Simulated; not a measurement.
# TbRhIn5, LDA: a self-consistent calculation at fixed positions

Program: an electronic-structure code (development build), plane waves with its own PAW datasets. The cell matches entry 4332287 of the Crystallography Open Database, at 0.994 times its volume per atom.

## Input

Lengths are in Å, energies in eV and positions fractional. Keys for the starting density, mixing and convergence are left out.

```yaml
crystal:
  lattice:
    - [4.59059309, 0.0, 0.0]
    - [0.0, 4.59059309, 0.0]
    - [0.0, 0.0, 7.42179148]
  atoms:
    - { symbol: Tb, position: [0.0, 0.0, 0.0] }
    - { symbol: Rh, position: [0.0, 0.0, 0.5] }
    - { symbol: In, position: [0.5, 0.5, 0.0] }
    - { symbol: In, position: [0.0, 0.5, 0.3019] }
    - { symbol: In, position: [0.5, 0.0, 0.3019] }
    - { symbol: In, position: [0.0, 0.5, 0.6981] }
    - { symbol: In, position: [0.5, 0.0, 0.6981] }
kpoints:
  mp_grid: { grid: [4, 4, 3], shift: [0.0, 0.0, 0.5] }
magnetization:
  spin_polarized: false
scf:
  occupations: { method: fermi_dirac }
  lower_state_search: "off"
hamiltonian:
  pseudopotentials: { kind: paw }
  xc: lda
basis:
  ecutwfc: 420
```

## Result

- Free energy: -43297.0924 eV per cell, -6185.2989 eV per atom (its zero depends on the PAW datasets)
- Energy extrapolated to zero smearing: -43296.6747 eV per cell
- Valence electrons: 101
- k-points at the start of the run: 12
- Spin: not polarised

Electrons near each atom are the smooth valence density's integral over a sphere (radii in Å: Tb 1.40, Rh 1.40, In 1.40). The spheres may overlap, only waves up to 11 Å⁻¹ are summed, and the values aren't ionic charges.

| Atom | Electrons |
|---|---|
| Tb 1 | 16.95 |
| Rh 2 | 16.38 |
| In 3 | 11.54 |
| In 4 | 11.58 |
| In 5 | 11.58 |
| In 6 | 11.58 |
| In 7 | 11.58 |

Long-wave Fourier components of the smooth valence density, as the integral over the cell of the density times exp(-iG·r), in electrons:

| h k l | d, Å | Re | Im |
|---|---|---|---|
| 0 0 1 | 7.422 | -1.75 | 0.00 |
| 0 1 0 | 4.591 | 18.8 | 0.00 |
| 1 0 0 | 4.591 | 18.8 | 0.00 |
| 0 1 1 | 3.904 | -8.28 | 0.00 |
| 0 1 -1 | 3.904 | -8.28 | 0.00 |
| 1 0 1 | 3.904 | -8.28 | 0.00 |
| 1 0 -1 | 3.904 | -8.28 | 0.00 |
| 0 0 2 | 3.711 | 6.63 | 0.00 |
| 1 1 0 | 3.246 | -0.54 | 0.00 |
| 1 -1 0 | 3.246 | -0.54 | 0.00 |
| 1 1 1 | 2.974 | 17.9 | 0.00 |
| 1 1 -1 | 2.974 | 17.9 | 0.00 |
| 1 -1 1 | 2.974 | 17.9 | 0.00 |
| 1 -1 -1 | 2.974 | 17.9 | 0.00 |

This state isn't known to be the ground state. Spin polarisation was switched off, and a magnetic state may lie much lower.
